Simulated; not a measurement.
# I8Fe4, r2SCAN: a self-consistent calculation at fixed positions

Program: an electronic-structure code (development build), plane waves with its own PAW datasets. The cell is a known structure type with other elements put in, at an estimated volume. It was generated, and needn't be a real material.

## Input

Lengths are in Å, energies in eV and positions fractional. Keys for the starting density, mixing and convergence are left out.

```yaml
crystal:
  lattice:
    - [6.641879, 0.0, 0.0]
    - [0.0, 8.538141, 0.0]
    - [-1.592234, 0.0, 6.63213]
  atoms:
    - { symbol: I, position: [0.017, 0.085, 0.269] }
    - { symbol: I, position: [0.983, 0.585, 0.231] }
    - { symbol: I, position: [0.983, 0.915, 0.731] }
    - { symbol: I, position: [0.017, 0.415, 0.769] }
    - { symbol: I, position: [0.54, 0.332, 0.263] }
    - { symbol: I, position: [0.46, 0.832, 0.237] }
    - { symbol: I, position: [0.46, 0.668, 0.737] }
    - { symbol: I, position: [0.54, 0.168, 0.763] }
    - { symbol: Fe, position: [0.236, 0.628, 0.997] }
    - { symbol: Fe, position: [0.764, 0.128, 0.503] }
    - { symbol: Fe, position: [0.764, 0.372, 0.003] }
    - { symbol: Fe, position: [0.236, 0.872, 0.497] }
kpoints:
  mp_grid: { grid: [3, 2, 3], shift: [0.0, 0.5, 0.5] }
magnetization:
  spin_polarized: false
scf:
  occupations: { method: fermi_dirac }
  lower_state_search: "off"
hamiltonian:
  pseudopotentials: { kind: paw }
  xc: r2scan
basis:
  ecutwfc: 500
```

## Result

- Free energy: -78162.2795 eV per cell, -6513.5233 eV per atom (its zero depends on the PAW datasets)
- Energy extrapolated to zero smearing: -78162.0390 eV per cell
- Valence electrons: 200
- k-points at the start of the run: 5
- Spin: not polarised

Electrons near each atom are the smooth valence density's integral over a sphere (radii in Å: I 1.40, Fe 1.40). The spheres may overlap, only waves up to 11 Å⁻¹ are summed, and the values aren't ionic charges.

| Atom | Electrons |
|---|---|
| I 1 | 15.13 |
| I 2 | 15.13 |
| I 3 | 15.13 |
| I 4 | 15.13 |
| I 5 | 15.14 |
| I 6 | 15.14 |
| I 7 | 15.14 |
| I 8 | 15.14 |
| Fe 9 | 15.38 |
| Fe 10 | 15.38 |
| Fe 11 | 15.38 |
| Fe 12 | 15.38 |

Long-wave Fourier components of the smooth valence density, as the integral over the cell of the density times exp(-iG·r), in electrons:

| h k l | d, Å | Re | Im |
|---|---|---|---|
| 1 0 0 | 6.458 | 6.68 | 0.00 |
| 0 1 1 | 5.238 | -42.3 | 0.00 |
| 0 1 -1 | 5.238 | -42.3 | 0.00 |
| 1 1 0 | 5.151 | 49.1 | 0.00 |
| 1 -1 0 | 5.151 | -49.1 | 0.00 |
| 1 1 -1 | 4.493 | 1.11 | 0.00 |
| 1 -1 -1 | 4.493 | 1.11 | 0.00 |
| 0 2 0 | 4.269 | -3.73 | 0.00 |
| 1 1 1 | 3.744 | -20.8 | 0.00 |
| 1 -1 1 | 3.744 | -20.8 | 0.00 |
| 0 2 1 | 3.590 | 0.25 | 0.00 |
| 0 2 -1 | 3.590 | -0.25 | 0.00 |
| 1 2 0 | 3.561 | 45.1 | 0.00 |
| 1 -2 0 | 3.561 | 45.1 | 0.00 |

This state isn't known to be the ground state. Spin polarisation was switched off, and a magnetic state may lie much lower.
